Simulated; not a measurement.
# HoK3O8V2, a composed functional: a self-consistent calculation at fixed positions

Program: an electronic-structure code (development build), plane waves with its own PAW datasets. The cell is strained, with displaced atoms. It was generated, and needn't be a real material.

## Input

Lengths are in Å, energies in eV and positions fractional. Keys for the starting density, mixing and convergence are left out.

```yaml
crystal:
  lattice:
    - [5.80171274, -0.00039892, -0.01613134]
    - [-2.90120184, 5.02247291, 0.00806958]
    - [-0.02088621, 5.85e-06, 7.5176242]
  atoms:
    - { symbol: Ho, position: [0.01252818, 0.01596026, 0.5029564] }
    - { symbol: K, position: [0.65128247, 0.32280839, 0.71233931] }
    - { symbol: K, position: [0.32943142, 0.6639846, 0.29672791] }
    - { symbol: O, position: [0.66788352, 0.33723108, 0.04894802] }
    - { symbol: O, position: [0.3235215, 0.66554216, 0.96649924] }
    - { symbol: V, position: [0.6551408, 0.32802573, 0.24741603] }
    - { symbol: V, position: [0.31725306, 0.64802676, 0.74125753] }
    - { symbol: K, position: [0.98448621, 0.99397844, 0.99900766] }
    - { symbol: O, position: [0.16188642, 0.32854216, 0.67354901] }
    - { symbol: O, position: [0.65696899, 0.8301771, 0.67057402] }
    - { symbol: O, position: [0.1798248, 0.82392613, 0.6744176] }
    - { symbol: O, position: [0.34870953, 0.17777978, 0.32970057] }
    - { symbol: O, position: [0.8147391, 0.63607762, 0.32110324] }
    - { symbol: O, position: [0.81829936, 0.15587575, 0.3277149] }
kpoints:
  mp_grid: { grid: [4, 4, 3], shift: [0.0, 0.5, 0.0] }
magnetization:
  spin_polarized: false
scf:
  occupations: { method: fermi_dirac }
  lower_state_search: "off"
hamiltonian:
  pseudopotentials: { kind: paw }
  xc: { exchange: pbe, correlation: none }
basis:
  ecutwfc: 420
```

## Result

- Free energy: -26024.1751 eV per cell, -1858.8696 eV per atom (its zero depends on the PAW datasets)
- Energy extrapolated to zero smearing: -26023.8322 eV per cell
- Valence electrons: 122
- k-points at the start of the run: 24
- Spin: not polarised

Electrons near each atom are the smooth valence density's integral over a sphere (radii in Å: Ho 1.40, K 1.40, O 0.95, V 1.40). The spheres may overlap, only waves up to 11 Å⁻¹ are summed, and the values aren't ionic charges.

| Atom | Electrons |
|---|---|
| Ho 1 | 19.31 |
| K 2 | 7.87 |
| K 3 | 7.89 |
| O 4 | 5.96 |
| O 5 | 5.66 |
| V 6 | 16.08 |
| V 7 | 14.98 |
| K 8 | 7.80 |
| O 9 | 5.84 |
| O 10 | 5.71 |
| O 11 | 5.80 |
| O 12 | 5.83 |
| O 13 | 5.79 |
| O 14 | 5.74 |

Long-wave Fourier components of the smooth valence density, as the integral over the cell of the density times exp(-iG·r), in electrons:

| h k l | d, Å | Re | Im |
|---|---|---|---|
| 0 0 1 | 7.518 | -20.7 | -0.17 |
| 1 -1 0 | 5.024 | 5.69 | 0.61 |
| 1 0 0 | 5.024 | 4.79 | -1.57 |
| 0 1 0 | 5.022 | 4.97 | -2.99 |
| 1 -1 -1 | 4.186 | 2.71 | -1.45 |
| 1 0 -1 | 4.186 | -32.3 | 0.29 |
| 0 1 1 | 4.176 | -31.9 | 2.04 |
| 0 1 -1 | 4.176 | 1.41 | 1.23 |
| 1 -1 1 | 4.168 | -32.7 | -0.94 |
| 1 0 1 | 4.168 | 4.25 | 4.64 |
| 0 0 2 | 3.759 | -16.3 | -2.12 |
| 1 -1 -2 | 3.017 | 25.3 | 1.41 |
| 1 0 -2 | 3.017 | 24.7 | -0.61 |
| 0 1 2 | 3.009 | 24.9 | 0.27 |

This state isn't known to be the ground state. Spin polarisation was switched off, and a magnetic state may lie much lower.
